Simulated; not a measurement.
# Se2SrCu, PBEsol +U: a self-consistent calculation at fixed positions

Program: an electronic-structure code (development build), plane waves with its own PAW datasets. The cell is a known structure type with other elements put in, at an estimated volume. It was generated, and needn't be a real material.

## Input

Lengths are in Å, energies in eV and positions fractional. Keys for the starting density, mixing and convergence are left out.

```yaml
crystal:
  lattice:
    - [3.982721, 0.0, 0.0]
    - [-1.991361, 3.449141, 0.0]
    - [-1.991361, 1.149714, 7.019608]
  atoms:
    - { symbol: Se, position: [0.0, 0.0, 0.0] }
    - { symbol: Se, position: [0.13, 0.87, 0.39] }
    - { symbol: Sr, position: [0.74, 0.26, 0.22] }
    - { symbol: Cu, position: [0.26, 0.74, 0.78] }
kpoints:
  mp_grid: { grid: [5, 5, 3], shift: [0.0, 0.0, 0.0] }
magnetization:
  spin_polarized: false
scf:
  occupations: { method: fermi_dirac }
  lower_state_search: "off"
hamiltonian:
  pseudopotentials: { kind: paw }
  xc: pbesol
  hubbard:
    projectors: all-electron-ortho-atomic
    sites: [{ species: Cu, l: d, u_eff: 2.99 }]
basis:
  ecutwfc: 420
```

## Result

- Free energy: -20929.5768 eV per cell, -5232.3942 eV per atom (its zero depends on the PAW datasets)
- Energy extrapolated to zero smearing: -20929.5477 eV per cell
- Valence electrons: 61
- k-points at the start of the run: 24
- Spin: not polarised

Electrons near each atom are the smooth valence density's integral over a sphere (radii in Å: Se 1.40, Sr 1.40, Cu 1.40). The spheres may overlap, only waves up to 11 Å⁻¹ are summed, and the values aren't ionic charges.

| Atom | Electrons |
|---|---|
| Se 1 | 15.09 |
| Se 2 | 15.27 |
| Sr 3 | 8.52 |
| Cu 4 | 18.06 |

Eigenvalues of the Hubbard occupation matrices (for one spin):

- Cu 4 3d: 0.97 0.99 0.99 1.00 1.00

Long-wave Fourier components of the smooth valence density, as its integral over the cell times exp(-iG·r), in electrons:

| h k l | d, Å | Re | Im |
|---|---|---|---|
| 0 0 1 | 7.020 | 8.27 | -0.07 |
| 0 0 2 | 3.510 | -5.31 | 15.5 |
| 1 0 0 | 3.404 | 18.5 | -18.5 |
| 1 -1 -1 | 3.404 | 18.5 | 18.5 |
| 0 1 0 | 3.404 | 18.5 | 18.5 |
| 1 0 -1 | 3.278 | -9.33 | 10.3 |
| 1 -1 0 | 3.278 | -9.33 | -10.3 |
| 0 1 1 | 3.278 | -9.33 | -10.3 |
| 1 0 1 | 2.885 | 18.3 | -1.19 |
| 0 1 -1 | 2.885 | 18.3 | 1.19 |
| 1 -1 -2 | 2.885 | 18.3 | 1.19 |
| 0 1 2 | 2.668 | -1.51 | -1.19 |
| 1 0 -2 | 2.668 | -1.51 | 1.19 |
| 1 -1 1 | 2.668 | -1.51 | -1.19 |

This state isn't known to be the ground state.
